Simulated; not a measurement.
# Lu2O6B2, a composed functional: a self-consistent calculation at fixed positions

Program: an electronic-structure code (development build), plane waves with its own PAW datasets. The cell is a slab in vacuum. It was generated, and needn't be a real material.

## Input

Lengths are in Å, energies in eV and positions fractional. Keys for the starting density, mixing and convergence are left out.

```yaml
crystal:
  lattice:
    - [5.080268, 0.0, 0.0]
    - [2.629453, 4.360377, 0.0]
    - [0.0, 0.0, 21.18535678]
  atoms:
    - { symbol: Lu, position: [0.973269, 0.954087, 0.40122053] }
    - { symbol: Lu, position: [0.309187, 0.290216, 0.51865147] }
    - { symbol: O, position: [0.684952, 0.213936, 0.59172999] }
    - { symbol: O, position: [0.956286, 0.638248, 0.59600936] }
    - { symbol: O, position: [0.240318, 0.93134, 0.59256638] }
    - { symbol: O, position: [0.902283, 0.328975, 0.4651384] }
    - { symbol: O, position: [0.646591, 0.900703, 0.45715371] }
    - { symbol: O, position: [0.345905, 0.624749, 0.46104481] }
    - { symbol: B, position: [0.963183, 0.949946, 0.59877947] }
    - { symbol: B, position: [0.638954, 0.594387, 0.46504794] }
kpoints:
  mp_grid: { grid: [4, 4, 1], shift: [0.5, 0.0, 0.0] }
magnetization:
  spin_polarized: false
scf:
  occupations: { method: fermi_dirac }
  lower_state_search: "off"
hamiltonian:
  pseudopotentials: { kind: paw }
  xc: { exchange: { b88: 0.49, pbe: 0.51 }, correlation: vwn5 }
efield:
  axis: 3
  dipole_correction: true
basis:
  ecutwfc: 420
```

## Result

- Free energy: -33450.1601 eV per cell, -3345.0160 eV per atom (its zero depends on the PAW datasets)
- Energy extrapolated to zero smearing: -33450.0647 eV per cell
- Valence electrons: 92
- k-points at the start of the run: 8
- Spin: not polarised

Electrons near each atom are the smooth valence density's integral over a sphere (radii in Å: Lu 1.40, O 0.95, B 1.15). The spheres may overlap, only waves up to 11 Å⁻¹ are summed, and the values aren't ionic charges.

| Atom | Electrons |
|---|---|
| Lu 1 | 22.82 |
| Lu 2 | 22.83 |
| O 3 | 5.76 |
| O 4 | 5.53 |
| O 5 | 5.72 |
| O 6 | 5.97 |
| O 7 | 5.79 |
| O 8 | 5.92 |
| B 9 | 4.66 |
| B 10 | 4.68 |

Long-wave Fourier components of the smooth valence density, as its integral over the cell times exp(-iG·r), in electrons:

| h k l | d, Å | Re | Im |
|---|---|---|---|
| 0 0 1 | 21.185 | -82.1 | -4.66 |
| 0 0 2 | 10.593 | 56.6 | 7.36 |
| 0 0 3 | 7.062 | -25.5 | -7.46 |
| 0 0 4 | 5.296 | -0.54 | 5.59 |
| 1 1 0 | 4.429 | 6.57 | 18.6 |
| 0 1 0 | 4.360 | 15.1 | -9.03 |
| 1 0 0 | 4.351 | 14.5 | -9.73 |
| 1 1 1 | 4.335 | -1.09 | -26.9 |
| 1 1 -1 | 4.335 | -4.28 | -6.01 |
| 0 1 1 | 4.271 | -5.32 | 1.52 |
| 0 1 -1 | 4.271 | -16.4 | 19.2 |
| 1 0 1 | 4.261 | -5.64 | 1.92 |
| 1 0 -1 | 4.261 | -14.4 | 19.2 |
| 0 0 5 | 4.237 | 14.3 | -2.82 |

This state isn't known to be the ground state.
